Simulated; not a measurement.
# Cu8B8Sm8, PBE: a self-consistent calculation at fixed positions

Program: an electronic-structure code (development build), plane waves with its own PAW datasets. The cell is disordered. It was generated, and needn't be a real material.

## Input

Lengths are in Å, energies in eV and positions fractional. Keys for the starting density, mixing and convergence are left out.

```yaml
crystal:
  lattice:
    - [7.458119, -1.413103, -1.414875]
    - [1.093381, 8.514652, 0.166261]
    - [-0.139776, -0.286887, 6.739036]
  atoms:
    - { symbol: Cu, position: [0.981962, 0.974508, 0.915315] }
    - { symbol: Cu, position: [0.249229, 0.418449, 0.5973] }
    - { symbol: Cu, position: [0.119434, 0.528546, 0.154728] }
    - { symbol: Cu, position: [0.16799, 0.690568, 0.538488] }
    - { symbol: Cu, position: [0.029542, 0.390326, 0.815253] }
    - { symbol: Cu, position: [0.974947, 0.688713, 0.85449] }
    - { symbol: Cu, position: [0.066607, 0.821684, 0.220594] }
    - { symbol: Cu, position: [0.902065, 0.908967, 0.482438] }
    - { symbol: B, position: [0.699342, 0.62148, 0.864054] }
    - { symbol: B, position: [0.85776, 0.636787, 0.118668] }
    - { symbol: B, position: [0.580638, 0.791728, 0.33326] }
    - { symbol: B, position: [0.418628, 0.35133, 0.388412] }
    - { symbol: B, position: [0.166479, 0.908136, 0.726748] }
    - { symbol: B, position: [0.305307, 0.784241, 0.099122] }
    - { symbol: B, position: [0.22309, 0.589293, 0.834141] }
    - { symbol: B, position: [0.404065, 0.592806, 0.461884] }
    - { symbol: Sm, position: [0.608354, 0.097245, 0.366953] }
    - { symbol: Sm, position: [0.213011, 0.100103, 0.453438] }
    - { symbol: Sm, position: [0.901448, 0.242348, 0.131503] }
    - { symbol: Sm, position: [0.484301, 0.537626, 0.112879] }
    - { symbol: Sm, position: [0.835915, 0.509365, 0.455702] }
    - { symbol: Sm, position: [0.492179, 0.842147, 0.762367] }
    - { symbol: Sm, position: [0.300809, 0.176875, 0.975133] }
    - { symbol: Sm, position: [0.602848, 0.334877, 0.750493] }
kpoints:
  mp_grid: { grid: [3, 2, 3], shift: [0.5, 0.5, 0.0] }
magnetization:
  spin_polarized: false
scf:
  occupations: { method: fermi_dirac, width: 0.0899 }
  lower_state_search: "off"
hamiltonian:
  pseudopotentials: { kind: paw }
  xc: pbe
basis:
  ecutwfc: 420
```

## Result

- Free energy: -120158.2630 eV per cell, -5006.5943 eV per atom (its zero depends on the PAW datasets)
- Energy extrapolated to zero smearing: -120155.8745 eV per cell
- Valence electrons: 304
- k-points at the start of the run: 9
- Spin: not polarised

Electrons near each atom are the smooth valence density's integral over a sphere (radii in Å: Cu 1.40, B 1.15, Sm 1.40). The spheres may overlap, only waves up to 11 Å⁻¹ are summed, and the values aren't ionic charges.

| Atom | Electrons |
|---|---|
| Cu 1 | 18.48 |
| Cu 2 | 18.84 |
| Cu 3 | 18.59 |
| Cu 4 | 18.78 |
| Cu 5 | 18.65 |
| Cu 6 | 18.78 |
| Cu 7 | 18.74 |
| Cu 8 | 18.37 |
| B 9 | 2.64 |
| B 10 | 2.62 |
| B 11 | 2.30 |
| B 12 | 2.60 |
| B 13 | 2.56 |
| B 14 | 2.30 |
| B 15 | 2.63 |
| B 16 | 2.46 |
| Sm 17 | 13.81 |
| Sm 18 | 13.82 |
| Sm 19 | 13.81 |
| Sm 20 | 13.97 |
| Sm 21 | 13.77 |
| Sm 22 | 13.68 |
| Sm 23 | 13.76 |
| Sm 24 | 13.86 |

Long-wave Fourier components of the smooth valence density, as its integral over the cell times exp(-iG·r), in electrons:

| h k l | d, Å | Re | Im |
|---|---|---|---|
| 0 1 0 | 8.563 | -23.9 | 16.8 |
| 1 0 0 | 7.555 | 69.0 | -37.4 |
| 0 0 1 | 6.612 | -3.30 | 11.4 |
| 1 -1 0 | 5.868 | -4.54 | -14.8 |
| 1 0 -1 | 5.547 | 9.22 | 4.64 |
| 1 1 0 | 5.483 | 4.63 | 49.2 |
| 0 1 -1 | 5.333 | -10.2 | 4.23 |
| 0 1 1 | 5.139 | -3.37 | -18.7 |
| 1 -1 -1 | 4.694 | 10.4 | -0.61 |
| 1 1 -1 | 4.618 | -4.07 | -0.20 |
| 1 0 1 | 4.551 | 18.3 | 2.05 |
| 0 2 0 | 4.282 | 14.1 | 15.1 |
| 1 -1 1 | 4.136 | 0.69 | 4.55 |
| 1 1 1 | 3.910 | 8.28 | -39.8 |

This state isn't known to be the ground state.
